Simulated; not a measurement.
# HSnGaHo, PBE +U: a self-consistent calculation at fixed positions

Program: an electronic-structure code (development build), plane waves with its own PAW datasets. The cell is a known structure type with other elements put in, then strained and with its atoms displaced. It was generated, and needn't be a real material.

## Input

Lengths are in Å, energies in eV and positions fractional. Keys for the starting density, mixing and convergence are left out.

```yaml
crystal:
  lattice:
    - [2.137459, 3.70543, -0.007893]
    - [-2.227433, 3.757377, -0.093439]
    - [0.096914, -0.066278, 4.883333]
  atoms:
    - { symbol: H, position: [0.671503, 0.670455, 0.964601] }
    - { symbol: Sn, position: [0.332778, 0.332225, 0.441904] }
    - { symbol: Ga, position: [0.65949, 0.669703, 0.615498] }
    - { symbol: Ho, position: [0.999053, 0.001209, 0.005678] }
kpoints:
  mp_grid: { grid: [5, 5, 4], shift: [0.0, 0.5, 0.5] }
magnetization:
  spin_polarized: true
scf:
  occupations: { method: fermi_dirac }
hamiltonian:
  pseudopotentials: { kind: paw }
  xc: pbe
  hubbard:
    projectors: all-electron-ortho-atomic
    sites: [{ species: Ho, l: f, u_eff: 6.1 }]
basis:
  ecutwfc: 420
```

## Result

- Free energy: -21143.3498 eV per cell, -5285.8374 eV per atom (its zero depends on the PAW datasets)
- Energy extrapolated to zero smearing: -21143.3487 eV per cell
- Valence electrons: 49
- k-points at the start of the run: 50
- Spin: collinear
- Total spin moment of the cell: about 3.0 μB

Electrons near each atom are the smooth valence density's integral over a sphere (radii in Å: H 0.66, Sn 1.40, Ga 1.40, Ho 1.40). The spheres may overlap, only waves up to 11 Å⁻¹ are summed, and the values aren't ionic charges. The spin moments are the program's own, from other spheres that don't overlap.

| Atom | Electrons | Spin moment, μB |
|---|---|---|
| H 1 | 0.66 | 0.00 |
| Sn 2 | 12.45 | -0.01 |
| Ga 3 | 12.27 | 0.00 |
| Ho 4 | 18.99 | 2.99 |

Eigenvalues of the Hubbard occupation matrices (spin up; spin down):

- Ho 4 4f: 0.99 0.99 1.00 1.00 1.00 1.00 1.00; 0.00 0.00 0.00 0.98 0.98 0.99 0.99

Long-wave Fourier components of the smooth valence density, as its integral over the cell times exp(-iG·r), in electrons:

| h k l | d, Å | Re | Im |
|---|---|---|---|
| 0 0 1 | 4.879 | -0.54 | 2.96 |
| 0 1 0 | 3.804 | 5.48 | 0.97 |
| 1 1 0 | 3.730 | 5.27 | -1.23 |
| 1 0 0 | 3.728 | 4.83 | 0.90 |
| 0 1 -1 | 3.071 | 28.8 | 3.27 |
| 1 1 -1 | 3.002 | 12.5 | 0.76 |
| 1 0 1 | 2.991 | 13.0 | -0.78 |
| 1 0 -1 | 2.934 | 28.1 | 3.80 |
| 0 1 1 | 2.933 | 12.2 | -0.91 |
| 1 1 1 | 2.926 | 27.9 | -3.01 |
| 0 0 2 | 2.440 | 18.1 | -4.15 |
| 1 2 0 | 2.182 | 24.2 | 0.02 |
| 1 -1 0 | 2.181 | 24.2 | 0.59 |
| 2 1 0 | 2.139 | 23.6 | 0.59 |

This state isn't known to be the ground state. An open f shell has many self-consistent states, and a run often ends in a higher one.
